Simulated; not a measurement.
# Ga8N9, r2SCAN: a self-consistent calculation at fixed positions

Program: an electronic-structure code (development build), plane waves with its own PAW datasets. The cell is a slab in vacuum. It was generated, and needn't be a real material.

## Input

Lengths are in Å, energies in eV and positions fractional. Keys for the starting density, mixing and convergence are left out.

```yaml
crystal:
  lattice:
    - [9.73519941, 0.0, 0.0]
    - [-4.86759971, 8.43093, 0.0]
    - [0.0, 0.0, 12.0]
  atoms:
    - { symbol: Ga, position: [0.0, 0.333333333, 0.5] }
    - { symbol: Ga, position: [0.0, 0.666666667, 0.5] }
    - { symbol: Ga, position: [0.333333333, 0.0, 0.5] }
    - { symbol: Ga, position: [0.333333333, 0.333333333, 0.5] }
    - { symbol: Ga, position: [0.333333333, 0.666666667, 0.5] }
    - { symbol: Ga, position: [0.666666667, 0.0, 0.5] }
    - { symbol: Ga, position: [0.666666667, 0.333333333, 0.5] }
    - { symbol: Ga, position: [0.666666667, 0.666666667, 0.5] }
    - { symbol: "N", position: [0.111224572, 0.222449144, 0.5], spin: 0.6667 }
    - { symbol: "N", position: [0.111111111, 0.555555556, 0.5] }
    - { symbol: "N", position: [0.111224572, 0.888775428, 0.5], spin: 0.6667 }
    - { symbol: "N", position: [0.444444444, 0.222222222, 0.5] }
    - { symbol: "N", position: [0.444444444, 0.555555556, 0.5] }
    - { symbol: "N", position: [0.444444444, 0.888888889, 0.5] }
    - { symbol: "N", position: [0.777777778, 0.222222222, 0.5] }
    - { symbol: "N", position: [0.777777778, 0.555555556, 0.5] }
    - { symbol: "N", position: [0.777550856, 0.888775428, 0.5], spin: 0.6667 }
kpoints:
  mp_grid: { grid: [2, 2, 1], shift: [0.0, 0.0, 0.0] }
magnetization:
  spin_polarized: true
scf:
  occupations: { method: fermi_dirac, width: 0.0135 }
hamiltonian:
  pseudopotentials: { kind: paw }
  xc: r2scan
basis:
  ecutwfc: 500
total_charge: -1
```

## Result

- Free energy: -33781.9903 eV per cell, -1987.1759 eV per atom (its zero depends on the PAW datasets)
- Energy extrapolated to zero smearing: -33781.9903 eV per cell
- Valence electrons: 150
- k-points at the start of the run: 2
- Spin: collinear
- Total spin moment of the cell: about 2.0 μB

Electrons near each atom are the smooth valence density's integral over a sphere (radii in Å: Ga 1.40, N 1.02). The spheres may overlap, only waves up to 11 Å⁻¹ are summed, and the values aren't ionic charges. The spin moments are the program's own, from other spheres that don't overlap.

| Atom | Electrons | Spin moment, μB |
|---|---|---|
| Ga 1 | 12.80 | 0.00 |
| Ga 2 | 12.80 | 0.00 |
| Ga 3 | 12.80 | 0.00 |
| Ga 4 | 12.80 | 0.00 |
| Ga 5 | 12.81 | 0.00 |
| Ga 6 | 12.80 | 0.00 |
| Ga 7 | 12.83 | 0.00 |
| Ga 8 | 12.80 | 0.00 |
| N 9 | 4.70 | 0.47 |
| N 10 | 4.98 | 0.07 |
| N 11 | 4.70 | 0.47 |
| N 12 | 4.99 | -0.01 |
| N 13 | 4.98 | 0.07 |
| N 14 | 4.98 | 0.07 |
| N 15 | 4.99 | -0.01 |
| N 16 | 4.99 | -0.01 |
| N 17 | 4.70 | 0.47 |

Long-wave Fourier components of the smooth valence density, as its integral over the cell times exp(-iG·r), in electrons:

| h k l | d, Å | Re | Im |
|---|---|---|---|
| 0 0 1 | 12.000 | -146 | 0.00 |
| 0 1 0 | 8.431 | -11.9 | 0.01 |
| 1 -1 0 | 8.431 | -11.9 | 0.01 |
| 1 0 0 | 8.431 | -11.9 | -0.01 |
| 0 1 1 | 6.899 | 11.7 | 0.00 |
| 0 1 -1 | 6.899 | 11.7 | 0.00 |
| 1 -1 1 | 6.899 | 11.7 | 0.00 |
| 1 -1 -1 | 6.899 | 11.7 | 0.00 |
| 1 0 1 | 6.899 | 11.7 | 0.00 |
| 1 0 -1 | 6.899 | 11.7 | 0.00 |
| 0 0 2 | 6.000 | 134 | 0.00 |
| 0 1 2 | 4.888 | -11.0 | -0.02 |
| 0 1 -2 | 4.888 | -11.0 | -0.02 |
| 1 0 2 | 4.888 | -11.0 | 0.02 |

This state isn't known to be the ground state.
